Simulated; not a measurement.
# Cu4P2, a composed functional: a self-consistent calculation at fixed positions

Program: an electronic-structure code (development build), plane waves with its own PAW datasets. The cell is a known structure type with other elements put in, at an estimated volume. It was generated, and needn't be a real material.

## Input

Lengths are in Å, energies in eV and positions fractional. Keys for the starting density, mixing and convergence are left out.

```yaml
crystal:
  lattice:
    - [2.047794, 3.546881, 0.0]
    - [-2.047794, 3.546881, 0.0]
    - [0.0, 0.0, 4.990661]
  atoms:
    - { symbol: Cu, position: [0.3333, 0.3334, 0.25] }
    - { symbol: Cu, position: [0.6666, 0.6667, 0.75] }
    - { symbol: Cu, position: [0.0, 0.0, 0.0] }
    - { symbol: Cu, position: [0.0, 0.0, 0.5] }
    - { symbol: P, position: [0.3333, 0.3334, 0.75] }
    - { symbol: P, position: [0.6666, 0.6667, 0.25] }
kpoints:
  mp_grid: { grid: [5, 5, 4], shift: [0.0, 0.0, 0.5] }
magnetization:
  spin_polarized: false
scf:
  occupations: { method: fermi_dirac }
  lower_state_search: "off"
hamiltonian:
  pseudopotentials: { kind: paw }
  xc:
    exchange: { pbe: { weight: 1.0, kappa: 0.511, mu: 0.2033 } }
    correlation: { pbe: { weight: 1.0, beta: 0.0446 } }
basis:
  ecutwfc: 420
```

## Result

- Free energy: -27981.7425 eV per cell, -4663.6238 eV per atom (its zero depends on the PAW datasets)
- Energy extrapolated to zero smearing: -27981.6856 eV per cell
- Valence electrons: 86
- k-points at the start of the run: 18
- Spin: not polarised

Electrons near each atom are the smooth valence density's integral over a sphere (radii in Å: Cu 1.40, P 1.39). The spheres may overlap, only waves up to 11 Å⁻¹ are summed, and the values aren't ionic charges.

| Atom | Electrons |
|---|---|
| Cu 1 | 18.99 |
| Cu 2 | 18.99 |
| Cu 3 | 18.70 |
| Cu 4 | 18.70 |
| P 5 | 4.73 |
| P 6 | 4.73 |

Long-wave Fourier components of the smooth valence density, as its integral over the cell times exp(-iG·r), in electrons:

| h k l | d, Å | Re | Im |
|---|---|---|---|
| 0 1 0 | 3.547 | 13.2 | 0.01 |
| 1 0 0 | 3.547 | 13.2 | -0.01 |
| 1 1 0 | 3.547 | 13.2 | 0.00 |
| 0 1 1 | 2.891 | -22.0 | 0.01 |
| 0 1 -1 | 2.891 | 22.0 | -0.01 |
| 1 0 1 | 2.891 | -22.0 | -0.01 |
| 1 0 -1 | 2.891 | 22.0 | 0.01 |
| 1 1 1 | 2.891 | 22.0 | 0.00 |
| 1 1 -1 | 2.891 | -22.0 | 0.00 |
| 0 0 2 | 2.495 | -2.05 | 0.00 |
| 1 -1 0 | 2.048 | 47.1 | 0.01 |
| 1 2 0 | 2.048 | 47.1 | -0.01 |
| 2 1 0 | 2.048 | 47.1 | 0.01 |
| 0 1 2 | 2.041 | 35.0 | 0.00 |

This state isn't known to be the ground state.
